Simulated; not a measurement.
# Sc8Pt12Si8, LDA: a self-consistent calculation at fixed positions

Program: an electronic-structure code (development build), plane waves with its own PAW datasets. The cell is strained, with displaced atoms. It was generated, and needn't be a real material.

## Input

Lengths are in Å, energies in eV and positions fractional. Keys for the starting density, mixing and convergence are left out.

```yaml
crystal:
  lattice:
    - [6.530485, -0.041461, 0.112199]
    - [-0.056687, 8.605438, -0.118148]
    - [0.142525, -0.109771, 8.130849]
  atoms:
    - { symbol: Sc, position: [0.3812, 0.13692, 0.991992] }
    - { symbol: Sc, position: [0.408178, 0.169512, 0.501706] }
    - { symbol: Sc, position: [0.585662, 0.830854, 0.996747] }
    - { symbol: Sc, position: [0.61517, 0.816109, 0.487012] }
    - { symbol: Sc, position: [0.878376, 0.318338, 0.974973] }
    - { symbol: Sc, position: [0.870388, 0.344702, 0.49186] }
    - { symbol: Sc, position: [0.112456, 0.679114, 0.033529] }
    - { symbol: Sc, position: [0.10368, 0.666229, 0.499176] }
    - { symbol: Pt, position: [0.188384, 0.400984, 0.230088] }
    - { symbol: Pt, position: [0.180666, 0.431248, 0.742881] }
    - { symbol: Pt, position: [0.80802, 0.584792, 0.230971] }
    - { symbol: Pt, position: [0.813975, 0.610252, 0.751673] }
    - { symbol: Pt, position: [0.713317, 0.06667, 0.253308] }
    - { symbol: Pt, position: [0.660426, 0.064917, 0.741583] }
    - { symbol: Pt, position: [0.337803, 0.900228, 0.246118] }
    - { symbol: Pt, position: [0.29406, 0.926769, 0.745582] }
    - { symbol: Pt, position: [0.04523, 0.996419, 0.993428] }
    - { symbol: Pt, position: [0.982973, 0.001115, 0.503402] }
    - { symbol: Pt, position: [0.523456, 0.507284, 0.978562] }
    - { symbol: Pt, position: [0.492339, 0.499931, 0.499089] }
    - { symbol: Si, position: [0.098015, 0.149106, 0.249216] }
    - { symbol: Si, position: [0.058689, 0.168587, 0.728343] }
    - { symbol: Si, position: [0.941355, 0.841203, 0.230924] }
    - { symbol: Si, position: [0.913358, 0.863708, 0.736337] }
    - { symbol: Si, position: [0.563189, 0.358132, 0.233395] }
    - { symbol: Si, position: [0.573935, 0.337574, 0.738693] }
    - { symbol: Si, position: [0.433714, 0.64264, 0.25911] }
    - { symbol: Si, position: [0.429725, 0.668301, 0.753063] }
kpoints:
  mp_grid: { grid: [3, 2, 3], shift: [0.5, 0.5, 0.5] }
magnetization:
  spin_polarized: false
scf:
  occupations: { method: fermi_dirac, width: 0.0403 }
  lower_state_search: "off"
hamiltonian:
  pseudopotentials: { kind: paw }
  xc: lda
basis:
  ecutwfc: 420
```

## Result

- Free energy: -168551.6173 eV per cell, -6019.7006 eV per atom (its zero depends on the PAW datasets)
- Energy extrapolated to zero smearing: -168551.5934 eV per cell
- Valence electrons: 336
- k-points at the start of the run: 9
- Spin: not polarised

Electrons near each atom are the smooth valence density's integral over a sphere (radii in Å: Sc 1.40, Pt 1.40, Si 1.40). The spheres may overlap, only waves up to 11 Å⁻¹ are summed, and the values aren't ionic charges.

| Atom | Electrons |
|---|---|
| Sc 1 | 9.79 |
| Sc 2 | 9.63 |
| Sc 3 | 9.73 |
| Sc 4 | 9.69 |
| Sc 5 | 9.59 |
| Sc 6 | 9.57 |
| Sc 7 | 9.78 |
| Sc 8 | 9.58 |
| Pt 9 | 17.17 |
| Pt 10 | 17.08 |
| Pt 11 | 17.22 |
| Pt 12 | 17.17 |
| Pt 13 | 17.07 |
| Pt 14 | 17.25 |
| Pt 15 | 17.21 |
| Pt 16 | 17.26 |
| Pt 17 | 17.34 |
| Pt 18 | 17.33 |
| Pt 19 | 17.27 |
| Pt 20 | 17.30 |
| Si 21 | 3.91 |
| Si 22 | 3.83 |
| Si 23 | 3.99 |
| Si 24 | 4.21 |
| Si 25 | 3.75 |
| Si 26 | 3.78 |
| Si 27 | 4.05 |
| Si 28 | 3.85 |

Long-wave Fourier components of the smooth valence density, as its integral over the cell times exp(-iG·r), in electrons:

| h k l | d, Å | Re | Im |
|---|---|---|---|
| 0 1 0 | 8.603 | 4.37 | 9.00 |
| 0 0 1 | 8.125 | 1.43 | 2.34 |
| 1 0 0 | 6.527 | -3.08 | 0.16 |
| 0 1 -1 | 5.988 | -0.79 | 0.94 |
| 0 1 1 | 5.829 | 1.95 | 3.87 |
| 1 -1 0 | 5.231 | 5.59 | -2.12 |
| 1 0 1 | 5.176 | 2.02 | -7.19 |
| 1 1 0 | 5.170 | 0.41 | -6.00 |
| 1 0 -1 | 5.005 | -0.30 | -4.87 |
| 1 -1 1 | 4.489 | 5.29 | -6.47 |
| 1 1 1 | 4.384 | -3.30 | -14.5 |
| 1 1 -1 | 4.340 | -0.53 | -11.8 |
| 1 -1 -1 | 4.313 | -7.64 | -8.82 |
| 0 2 0 | 4.301 | 71.4 | -0.51 |

This state isn't known to be the ground state.
